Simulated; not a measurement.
# In2C2Mg, r2SCAN: a self-consistent calculation at fixed positions

Program: an electronic-structure code (development build), plane waves with its own PAW datasets. The cell is a known structure type with other elements put in, then strained and with its atoms displaced. It was generated, and needn't be a real material.

## Input

Lengths are in Å, energies in eV and positions fractional. Keys for the starting density, mixing and convergence are left out.

```yaml
crystal:
  lattice:
    - [3.778605, -0.021051, -0.024131]
    - [-1.907533, 3.316247, 0.003792]
    - [-0.041566, -0.016455, 6.600487]
  atoms:
    - { symbol: In, position: [0.306004, 0.644633, 0.38466] }
    - { symbol: In, position: [0.733605, 0.329958, 0.550264] }
    - { symbol: C, position: [0.325127, 0.603931, 0.70532] }
    - { symbol: C, position: [0.645236, 0.273587, 0.243404] }
    - { symbol: Mg, position: [0.02338, 0.039184, 0.982347] }
kpoints:
  mp_grid: { grid: [6, 5, 3], shift: [0.0, 0.5, 0.5] }
magnetization:
  spin_polarized: false
scf:
  occupations: { method: gaussian, width: 0.2517 }
  lower_state_search: "off"
hamiltonian:
  pseudopotentials: { kind: paw }
  xc: r2scan
basis:
  ecutwfc: 500
```

## Result

- Free energy: -13644.2892 eV per cell, -2728.8578 eV per atom (its zero depends on the PAW datasets)
- Energy extrapolated to zero smearing: -13644.2891 eV per cell
- Valence electrons: 44
- k-points at the start of the run: 46
- Spin: not polarised

Electrons near each atom are the smooth valence density's integral over a sphere (radii in Å: In 1.40, C 1.06, Mg 1.40). The spheres may overlap, only waves up to 11 Å⁻¹ are summed, and the values aren't ionic charges.

| Atom | Electrons |
|---|---|
| In 1 | 12.19 |
| In 2 | 12.26 |
| C 3 | 3.62 |
| C 4 | 3.68 |
| Mg 5 | 8.56 |

Long-wave Fourier components of the smooth valence density, as its integral over the cell times exp(-iG·r), in electrons:

| h k l | d, Å | Re | Im |
|---|---|---|---|
| 0 0 1 | 6.600 | -11.2 | -3.10 |
| 0 1 0 | 3.305 | -4.44 | -3.62 |
| 0 0 2 | 3.300 | 9.63 | 3.17 |
| 1 -1 0 | 3.296 | -6.13 | 3.74 |
| 1 0 0 | 3.265 | 0.68 | -0.91 |
| 0 1 -1 | 2.962 | 11.8 | -1.64 |
| 1 -1 -1 | 2.959 | 14.3 | -3.48 |
| 0 1 1 | 2.950 | 16.4 | 0.78 |
| 1 0 -1 | 2.942 | 12.5 | -4.77 |
| 1 -1 1 | 2.939 | 17.1 | 2.00 |
| 1 0 1 | 2.911 | 6.82 | 0.48 |
| 1 -1 -2 | 2.342 | 9.40 | -2.96 |
| 0 1 -2 | 2.341 | 11.3 | -4.39 |
| 1 0 -2 | 2.337 | -1.51 | 2.89 |

This state isn't known to be the ground state.
